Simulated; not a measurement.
# S4La2Nb2, LDA: a self-consistent calculation at fixed positions

Program: an electronic-structure code (development build), plane waves with its own PAW datasets. The cell is a known structure type with other elements put in, at an estimated volume. It was generated, and needn't be a real material.

## Input

Lengths are in Å, energies in eV and positions fractional. Keys for the starting density, mixing and convergence are left out.

```yaml
crystal:
  lattice:
    - [1.82238839, 3.15646766, 0.0]
    - [-1.82238839, 3.15646766, 0.0]
    - [0.0, 0.0, 14.11516362]
  atoms:
    - { symbol: S, position: [0.3333, 0.3334, 0.128] }
    - { symbol: S, position: [0.6666, 0.6667, 0.628] }
    - { symbol: S, position: [0.3333, 0.3334, 0.372] }
    - { symbol: S, position: [0.6667, 0.6667, 0.872] }
    - { symbol: La, position: [0.0, 0.0, 0.0] }
    - { symbol: La, position: [0.0, 0.0, 0.5] }
    - { symbol: Nb, position: [0.0, 0.0, 0.25] }
    - { symbol: Nb, position: [0.0, 0.0, 0.75] }
kpoints:
  mp_grid: { grid: [6, 6, 2], shift: [0.0, 0.0, 0.5] }
magnetization:
  spin_polarized: false
scf:
  occupations: { method: gaussian, width: 0.0118 }
  lower_state_search: "off"
hamiltonian:
  pseudopotentials: { kind: paw }
  xc: lda
basis:
  ecutwfc: 420
```

## Result

- Free energy: -24525.2946 eV per cell, -3065.6618 eV per atom (its zero depends on the PAW datasets)
- Energy extrapolated to zero smearing: -24525.2941 eV per cell
- Valence electrons: 72
- k-points at the start of the run: 21
- Spin: not polarised

Electrons near each atom are the smooth valence density's integral over a sphere (radii in Å: S 1.32, La 1.40, Nb 1.40). The spheres may overlap, only waves up to 11 Å⁻¹ are summed, and the values aren't ionic charges.

| Atom | Electrons |
|---|---|
| S 1 | 5.47 |
| S 2 | 5.47 |
| S 3 | 5.47 |
| S 4 | 5.47 |
| La 5 | 8.50 |
| La 6 | 8.50 |
| Nb 7 | 11.06 |
| Nb 8 | 11.06 |

Long-wave Fourier components of the smooth valence density, as its integral over the cell times exp(-iG·r), in electrons:

| h k l | d, Å | Re | Im |
|---|---|---|---|
| 0 0 2 | 7.058 | -5.52 | 0.00 |
| 0 0 4 | 3.529 | 12.9 | 0.00 |
| 0 1 0 | 3.156 | 17.3 | 0.00 |
| 1 0 0 | 3.156 | 17.3 | 0.00 |
| 1 1 0 | 3.156 | 17.3 | 0.00 |
| 0 1 1 | 3.080 | -6.74 | 0.00 |
| 0 1 -1 | 3.080 | 6.74 | 0.00 |
| 1 0 1 | 3.080 | -6.74 | 0.00 |
| 1 0 -1 | 3.080 | 6.74 | 0.00 |
| 1 1 1 | 3.080 | 6.74 | 0.00 |
| 1 1 -1 | 3.080 | -6.74 | 0.00 |
| 0 1 2 | 2.881 | -5.11 | 0.00 |
| 0 1 -2 | 2.881 | -5.11 | 0.00 |
| 1 0 2 | 2.881 | -5.11 | 0.00 |

This state isn't known to be the ground state.
